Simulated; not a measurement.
# SrO6GeTeNa, PBE: a self-consistent calculation at fixed positions

Program: an electronic-structure code (development build), plane waves with its own PAW datasets. The cell is a crystal's, with a point defect. It was generated, and needn't be a real material.

## Input

Lengths are in Å, energies in eV and positions fractional. Keys for the starting density, mixing and convergence are left out.

```yaml
crystal:
  lattice:
    - [2.802226, 4.593351, -0.102531]
    - [-2.666936, 4.515242, 0.035125]
    - [-0.146849, -0.041515, 5.744959]
  atoms:
    - { symbol: Sr, position: [0.985084, 0.04863, 0.978149] }
    - { symbol: O, position: [0.387492, 0.648689, 0.280156] }
    - { symbol: O, position: [0.978668, 0.366794, 0.304603] }
    - { symbol: O, position: [0.619319, 0.983765, 0.333649] }
    - { symbol: O, position: [0.967463, 0.640851, 0.668114] }
    - { symbol: O, position: [0.617634, 0.382315, 0.709025] }
    - { symbol: O, position: [0.381812, 0.975375, 0.693784] }
    - { symbol: Ge, position: [0.665926, 0.659694, 0.518611] }
    - { symbol: Te, position: [0.289863, 0.336871, 0.494987] }
    - { symbol: Na, position: [0.924849, 0.97673, 0.478261] }
kpoints:
  mp_grid: { grid: [4, 4, 3], shift: [0.5, 0.0, 0.5] }
magnetization:
  spin_polarized: false
scf:
  occupations: { method: fermi_dirac }
  lower_state_search: "off"
hamiltonian:
  pseudopotentials: { kind: paw }
  xc: pbe
total_charge: 1
basis:
  ecutwfc: 420
```

## Result

- Free energy: -19717.1015 eV per cell, -1971.7102 eV per atom (its zero depends on the PAW datasets)
- Energy extrapolated to zero smearing: -19717.1012 eV per cell
- Valence electrons: 84
- k-points at the start of the run: 24
- Spin: not polarised

Electrons near each atom are the smooth valence density's integral over a sphere (radii in Å: Sr 1.40, O 0.95, Ge 1.40, Te 1.40, Na 1.40). The spheres may overlap, only waves up to 11 Å⁻¹ are summed, and the values aren't ionic charges.

| Atom | Electrons |
|---|---|
| Sr 1 | 7.96 |
| O 2 | 5.50 |
| O 3 | 5.70 |
| O 4 | 5.71 |
| O 5 | 5.78 |
| O 6 | 5.62 |
| O 7 | 5.64 |
| Ge 8 | 14.16 |
| Te 9 | 14.37 |
| Na 10 | 9.39 |

Long-wave Fourier components of the smooth valence density, as its integral over the cell times exp(-iG·r), in electrons:

| h k l | d, Å | Re | Im |
|---|---|---|---|
| 0 0 1 | 5.739 | -37.4 | 0.81 |
| 1 0 0 | 4.744 | -0.65 | 4.30 |
| 0 1 0 | 4.626 | -1.78 | 0.69 |
| 1 1 0 | 4.553 | -4.94 | -1.75 |
| 1 0 -1 | 3.751 | 9.46 | -1.78 |
| 0 1 1 | 3.666 | 8.38 | -4.16 |
| 1 1 -1 | 3.590 | 14.7 | -3.25 |
| 1 0 1 | 3.569 | 5.96 | -4.15 |
| 1 1 1 | 3.543 | 15.7 | -4.13 |
| 0 1 -1 | 3.540 | 9.84 | -2.84 |
| 0 0 2 | 2.869 | 9.60 | 0.85 |
| 1 -1 0 | 2.731 | 15.5 | 5.53 |
| 2 1 0 | 2.686 | 11.1 | 8.84 |
| 1 2 0 | 2.621 | 13.5 | 4.42 |

This state isn't known to be the ground state.
